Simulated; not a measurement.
# S2TlCo2, r2SCAN +U: a self-consistent calculation at fixed positions

Program: an electronic-structure code (development build), plane waves with its own PAW datasets. The cell is strained, with displaced atoms. It was generated, and needn't be a real material.

## Input

Lengths are in Å, energies in eV and positions fractional. Keys for the starting density, mixing and convergence are left out.

```yaml
crystal:
  lattice:
    - [0.002016, 3.75126, 0.00779]
    - [3.7167, 0.002016, 0.003949]
    - [1.85252, 1.863148, -6.446626]
  atoms:
    - { symbol: S, position: [0.358585, 0.278527, 0.340714] }
    - { symbol: S, position: [0.666363, 0.667325, 0.691109] }
    - { symbol: Tl, position: [0.963162, 0.033317, 0.045318] }
    - { symbol: Co, position: [0.751047, 0.234161, 0.494958] }
    - { symbol: Co, position: [0.290757, 0.73941, 0.468259] }
kpoints:
  mp_grid: { grid: [5, 5, 3], shift: [0.0, 0.5, 0.0] }
magnetization:
  spin_polarized: true
scf:
  occupations: { method: fermi_dirac }
hamiltonian:
  pseudopotentials: { kind: paw }
  xc: r2scan
  hubbard:
    projectors: all-electron-ortho-atomic
    sites: [{ species: Co, l: d, u_eff: 1.01 }]
basis:
  ecutwfc: 500
```

## Result

- Free energy: -23532.9310 eV per cell, -4706.5862 eV per atom (its zero depends on the PAW datasets)
- Energy extrapolated to zero smearing: -23532.8946 eV per cell
- Valence electrons: 59
- k-points at the start of the run: 38
- Spin: collinear
- Total spin moment of the cell: about 2.9 μB

Electrons near each atom are the smooth valence density's integral over a sphere (radii in Å: S 1.32, Tl 1.40, Co 1.39). The spheres may overlap, only waves up to 11 Å⁻¹ are summed, and the values aren't ionic charges. The spin moments are the program's own, from other spheres that don't overlap.

| Atom | Electrons | Spin moment, μB |
|---|---|---|
| S 1 | 6.22 | 0.04 |
| S 2 | 5.50 | 0.07 |
| Tl 3 | 11.18 | 0.00 |
| Co 4 | 17.39 | 1.36 |
| Co 5 | 17.47 | 1.25 |

Long-wave Fourier components of the smooth valence density, as the integral over the cell of the density times exp(-iG·r), in electrons:

| h k l | d, Å | Re | Im |
|---|---|---|---|
| 0 0 1 | 6.452 | -25.1 | -6.23 |
| 1 0 0 | 3.606 | 0.72 | 2.61 |
| 1 0 1 | 3.598 | 6.12 | 0.12 |
| 0 1 0 | 3.574 | 6.14 | -2.02 |
| 0 1 1 | 3.570 | 4.37 | -3.80 |
| 0 0 2 | 3.226 | 27.9 | 2.62 |
| 1 0 -1 | 2.833 | 15.2 | 2.06 |
| 1 0 2 | 2.821 | 11.6 | -3.34 |
| 0 1 -1 | 2.815 | 8.39 | 1.80 |
| 0 1 2 | 2.809 | 5.53 | -5.76 |
| 1 1 1 | 2.642 | -13.6 | -3.18 |
| 1 -1 0 | 2.639 | -13.6 | 6.49 |
| 1 1 0 | 2.449 | 25.6 | -1.11 |
| 1 -1 -1 | 2.444 | 24.2 | -3.42 |

This state isn't known to be the ground state.
